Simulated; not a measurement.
# Cl2Ti, RPBE with spin-orbit coupling: a self-consistent calculation at fixed positions

Program: an electronic-structure code (development build), plane waves with its own PAW datasets. The cell is a known structure type with other elements put in, at an estimated volume. It was generated, and needn't be a real material.

## Input

Lengths are in Å, energies in eV and positions fractional. Keys for the starting density, mixing and convergence are left out.

```yaml
crystal:
  lattice:
    - [0.0, 3.352299, 0.0]
    - [3.47928, -1.67615, 0.0]
    - [0.026168, -1.67615, -5.834037]
  atoms:
    - { symbol: Cl, position: [0.25, 0.75, 0.75] }
    - { symbol: Cl, position: [0.75, 0.25, 0.25] }
    - { symbol: Ti, position: [0.0, 0.0, 0.0], spin: 1, spin_axis: [0.00431, -0.27613, -0.96111] }
kpoints:
  mp_grid: { grid: [6, 5, 3], shift: [0.0, 0.0, 0.0] }
magnetization:
  noncollinear: true
  spin_orbit: true
scf:
  occupations: { method: fermi_dirac }
hamiltonian:
  pseudopotentials: { kind: paw_fr }
  xc: rpbe
basis:
  ecutwfc: 420
```

## Result

- Free energy: -4674.2836 eV per cell, -1558.0945 eV per atom (its zero depends on the PAW datasets)
- Energy extrapolated to zero smearing: -4674.2499 eV per cell
- Valence electrons: 26
- k-points at the start of the run: 46
- Spin: spinor wavefunctions
- Total spin moment of the cell: about (0.0, -0.6, -1.9) μB

Electrons near each atom are the smooth valence density's integral over a sphere (radii in Å: Cl 1.28, Ti 1.40). The spheres may overlap, only waves up to 11 Å⁻¹ are summed, and the values aren't ionic charges. The spin moments are the program's own, under a smooth weight round each atom that overlaps its neighbours', so an atom can show some of a neighbour's spin and they needn't add up to the total.

| Atom | Electrons | Spin moment (x, y, z), μB |
|---|---|---|
| Cl 1 | 6.32 | 0.00, -0.02, -0.06 |
| Cl 2 | 6.32 | 0.00, -0.02, -0.06 |
| Ti 3 | 10.95 | 0.01, -0.39, -1.36 |

Long-wave Fourier components of the smooth valence density, as its integral over the cell times exp(-iG·r), in electrons:

| h k l | d, Å | Re | Im |
|---|---|---|---|
| 0 0 1 | 5.834 | 10.2 | 0.00 |
| 0 1 0 | 3.479 | 8.18 | 0.00 |
| 0 1 1 | 2.994 | 0.31 | 0.00 |
| 0 1 -1 | 2.982 | 14.4 | 0.00 |
| 1 -1 -1 | 2.925 | 7.11 | 0.00 |
| 1 0 0 | 2.925 | 7.11 | 0.00 |
| 1 -1 0 | 2.922 | 0.40 | 0.00 |
| 1 0 -1 | 2.922 | 0.40 | 0.00 |
| 0 0 2 | 2.917 | 0.45 | 0.00 |
| 1 -1 -2 | 2.388 | 10.6 | 0.00 |
| 1 0 1 | 2.388 | 10.6 | 0.00 |
| 1 0 -2 | 2.383 | 5.96 | 0.00 |
| 1 -1 1 | 2.383 | 5.96 | 0.00 |
| 0 1 2 | 2.240 | 5.48 | 0.00 |

This state isn't known to be the ground state.
